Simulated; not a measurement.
# Li2Tl2Se4, a composed functional: a self-consistent calculation at fixed positions

Program: an electronic-structure code (development build), plane waves with its own PAW datasets. The cell is a known structure type with other elements put in, at an estimated volume. It was generated, and needn't be a real material.

## Input

Lengths are in Å, energies in eV and positions fractional. Keys for the starting density, mixing and convergence are left out.

```yaml
crystal:
  lattice:
    - [5.769682, 0.0, 0.0]
    - [-0.153453, 5.798381, 0.0]
    - [-0.084195, -0.277428, 5.789795]
  atoms:
    - { symbol: Li, position: [0.28051, 0.71827, 0.05509] }
    - { symbol: Li, position: [0.71949, 0.28173, 0.94491] }
    - { symbol: Tl, position: [0.19532, 0.25035, 0.46241] }
    - { symbol: Tl, position: [0.80468, 0.74965, 0.53759] }
    - { symbol: Se, position: [0.2405, 0.73007, 0.50507] }
    - { symbol: Se, position: [0.7595, 0.26993, 0.49493] }
    - { symbol: Se, position: [0.25594, 0.26957, 0.03252] }
    - { symbol: Se, position: [0.74406, 0.73043, 0.96748] }
kpoints:
  mp_grid: { grid: [3, 3, 3], shift: [0.5, 0.0, 0.5] }
magnetization:
  spin_polarized: false
scf:
  occupations: { method: fermi_dirac }
  lower_state_search: "off"
hamiltonian:
  pseudopotentials: { kind: paw }
  xc: { exchange: { rpbe: 0.23, rpw86: 0.77 }, correlation: pbesol }
basis:
  ecutwfc: 420
```

## Result

- Free energy: -45481.0894 eV per cell, -5685.1362 eV per atom (its zero depends on the PAW datasets)
- Energy extrapolated to zero smearing: -45481.0156 eV per cell
- Valence electrons: 96
- k-points at the start of the run: 14
- Spin: not polarised

Electrons near each atom are the smooth valence density's integral over a sphere (radii in Å: Li 1.40, Tl 1.40, Se 1.40). The spheres may overlap, only waves up to 11 Å⁻¹ are summed, and the values aren't ionic charges.

| Atom | Electrons |
|---|---|
| Li 1 | 2.56 |
| Li 2 | 2.56 |
| Tl 3 | 11.35 |
| Tl 4 | 11.35 |
| Se 5 | 15.03 |
| Se 6 | 15.03 |
| Se 7 | 14.99 |
| Se 8 | 14.99 |

Long-wave Fourier components of the smooth valence density, as its integral over the cell times exp(-iG·r), in electrons:

| h k l | d, Å | Re | Im |
|---|---|---|---|
| 0 1 0 | 5.792 | -8.08 | 0.00 |
| 0 0 1 | 5.790 | -16.4 | 0.00 |
| 1 0 0 | 5.767 | 6.82 | 0.00 |
| 0 1 -1 | 4.196 | 8.16 | 0.00 |
| 1 -1 0 | 4.143 | 12.9 | 0.00 |
| 1 0 -1 | 4.119 | 0.68 | 0.00 |
| 1 0 1 | 4.054 | -18.8 | 0.00 |
| 1 1 0 | 4.032 | -12.6 | 0.00 |
| 0 1 1 | 4.000 | -9.32 | 0.00 |
| 1 -1 1 | 3.406 | 31.0 | 0.00 |
| 1 1 -1 | 3.380 | -27.4 | 0.00 |
| 1 -1 -1 | 3.333 | 26.5 | 0.00 |
| 1 1 1 | 3.242 | -27.9 | 0.00 |
| 0 2 0 | 2.896 | -57.7 | 0.00 |

This state isn't known to be the ground state.
